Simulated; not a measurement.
# Sb2TeSe2, PBE: a self-consistent calculation at fixed positions

Program: an electronic-structure code (development build), plane waves with its own PAW datasets. The cell matches entry 1008844 of the Crystallography Open Database, at 1.033 times its volume per atom.

## Input

Lengths are in Å, energies in eV and positions fractional. Keys for the starting density, mixing and convergence are left out.

```yaml
crystal:
  lattice:
    - [2.078489, 3.600042, 0.0]
    - [-2.078489, 3.600042, 0.0]
    - [0.0, -2.400028, 9.93921]
  atoms:
    - { symbol: Sb, position: [0.39, 0.39, 0.17] }
    - { symbol: Sb, position: [0.5988, 0.5988, 0.7964] }
    - { symbol: Te, position: [0.208, 0.208, 0.624] }
    - { symbol: Se, position: [0.779, 0.779, 0.337] }
    - { symbol: Se, position: [0.9951, 0.9951, 0.9853] }
kpoints:
  mp_grid: { grid: [5, 5, 2], shift: [0.0, 0.0, 0.5] }
magnetization:
  spin_polarized: false
scf:
  occupations: { method: fermi_dirac }
  lower_state_search: "off"
hamiltonian:
  pseudopotentials: { kind: paw }
  xc: pbe
basis:
  ecutwfc: 420
```

## Result

- Free energy: -30888.1916 eV per cell, -6177.6383 eV per atom (its zero depends on the PAW datasets)
- Energy extrapolated to zero smearing: -30888.1900 eV per cell
- Valence electrons: 78
- k-points at the start of the run: 15
- Spin: not polarised

Electrons near each atom are the smooth valence density's integral over a sphere (radii in Å: Sb 1.40, Te 1.40, Se 1.40). The spheres may overlap, only waves up to 11 Å⁻¹ are summed, and the values aren't ionic charges.

| Atom | Electrons |
|---|---|
| Sb 1 | 12.81 |
| Sb 2 | 12.94 |
| Te 3 | 14.05 |
| Se 4 | 14.82 |
| Se 5 | 14.93 |

Long-wave Fourier components of the smooth valence density, as the integral over the cell of the density times exp(-iG·r), in electrons:

| h k l | d, Å | Re | Im |
|---|---|---|---|
| 0 0 1 | 9.939 | 7.40 | 0.03 |
| 0 0 2 | 4.970 | -8.94 | -1.59 |
| 0 1 0 | 3.574 | 1.14 | 1.28 |
| 1 0 0 | 3.574 | 1.14 | 1.28 |
| 1 1 -1 | 3.574 | 1.14 | -1.28 |
| 1 0 -1 | 3.499 | -3.35 | 0.04 |
| 1 1 0 | 3.499 | -3.35 | -0.04 |
| 0 1 -1 | 3.499 | -3.35 | 0.04 |
| 0 0 3 | 3.313 | 13.0 | 4.16 |
| 0 1 1 | 3.242 | 8.69 | 0.21 |
| 1 0 1 | 3.242 | 8.69 | 0.21 |
| 1 1 -2 | 3.242 | 8.69 | -0.21 |
| 0 1 -2 | 3.082 | 46.5 | -9.20 |
| 1 0 -2 | 3.082 | 46.5 | -9.20 |

This state isn't known to be the ground state.
